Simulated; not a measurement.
# Mg2K2Se2, PBE: a self-consistent calculation at fixed positions

Program: an electronic-structure code (development build), plane waves with its own PAW datasets. The cell is a known structure type with other elements put in, then strained and with its atoms displaced. It was generated, and needn't be a real material.

## Input

Lengths are in Å, energies in eV and positions fractional. Keys for the starting density, mixing and convergence are left out.

```yaml
crystal:
  lattice:
    - [4.673553, -0.025328, 0.111643]
    - [-0.025328, 4.773613, -0.020356]
    - [0.190295, -0.034697, 8.307906]
  atoms:
    - { symbol: Mg, position: [0.950446, 0.965684, 0.000726] }
    - { symbol: Mg, position: [0.511363, 0.469118, 0.971781] }
    - { symbol: K, position: [0.521844, 0.994707, 0.647207] }
    - { symbol: K, position: [0.918909, 0.406407, 0.374315] }
    - { symbol: Se, position: [0.45723, 0.949692, 0.198447] }
    - { symbol: Se, position: [0.994091, 0.449848, 0.791052] }
kpoints:
  mp_grid: { grid: [4, 4, 2], shift: [0.5, 0.0, 0.0] }
magnetization:
  spin_polarized: false
scf:
  occupations: { method: gaussian, width: 0.1221 }
  lower_state_search: "off"
hamiltonian:
  pseudopotentials: { kind: paw }
  xc: pbe
basis:
  ecutwfc: 420
```

## Result

- Free energy: -17864.9760 eV per cell, -2977.4960 eV per atom (its zero depends on the PAW datasets)
- Energy extrapolated to zero smearing: -17864.9589 eV per cell
- Valence electrons: 70
- k-points at the start of the run: 16
- Spin: not polarised

Electrons near each atom are the smooth valence density's integral over a sphere (radii in Å: Mg 1.40, K 1.40, Se 1.40). The spheres may overlap, only waves up to 11 Å⁻¹ are summed, and the values aren't ionic charges.

| Atom | Electrons |
|---|---|
| Mg 1 | 8.77 |
| Mg 2 | 8.81 |
| K 3 | 7.84 |
| K 4 | 7.82 |
| Se 5 | 14.92 |
| Se 6 | 14.97 |

Long-wave Fourier components of the smooth valence density, as its integral over the cell times exp(-iG·r), in electrons:

| h k l | d, Å | Re | Im |
|---|---|---|---|
| 0 0 1 | 8.301 | 16.7 | 2.60 |
| 0 1 0 | 4.773 | 1.14 | -3.34 |
| 1 0 0 | 4.670 | -0.75 | 4.24 |
| 1 0 1 | 4.154 | -3.40 | 13.5 |
| 0 1 -1 | 4.152 | -4.53 | 19.0 |
| 0 0 2 | 4.150 | -8.02 | 1.57 |
| 0 1 1 | 4.124 | 6.09 | -13.4 |
| 1 0 -1 | 3.991 | 1.27 | -14.4 |
| 1 -1 0 | 3.356 | -19.4 | 3.91 |
| 1 1 0 | 3.321 | -14.9 | -10.2 |
| 1 0 2 | 3.177 | -3.71 | 23.7 |
| 1 -1 1 | 3.154 | 11.9 | -0.08 |
| 0 1 -2 | 3.145 | -7.60 | 24.1 |
| 0 1 2 | 3.120 | 7.15 | -23.0 |

This state isn't known to be the ground state.
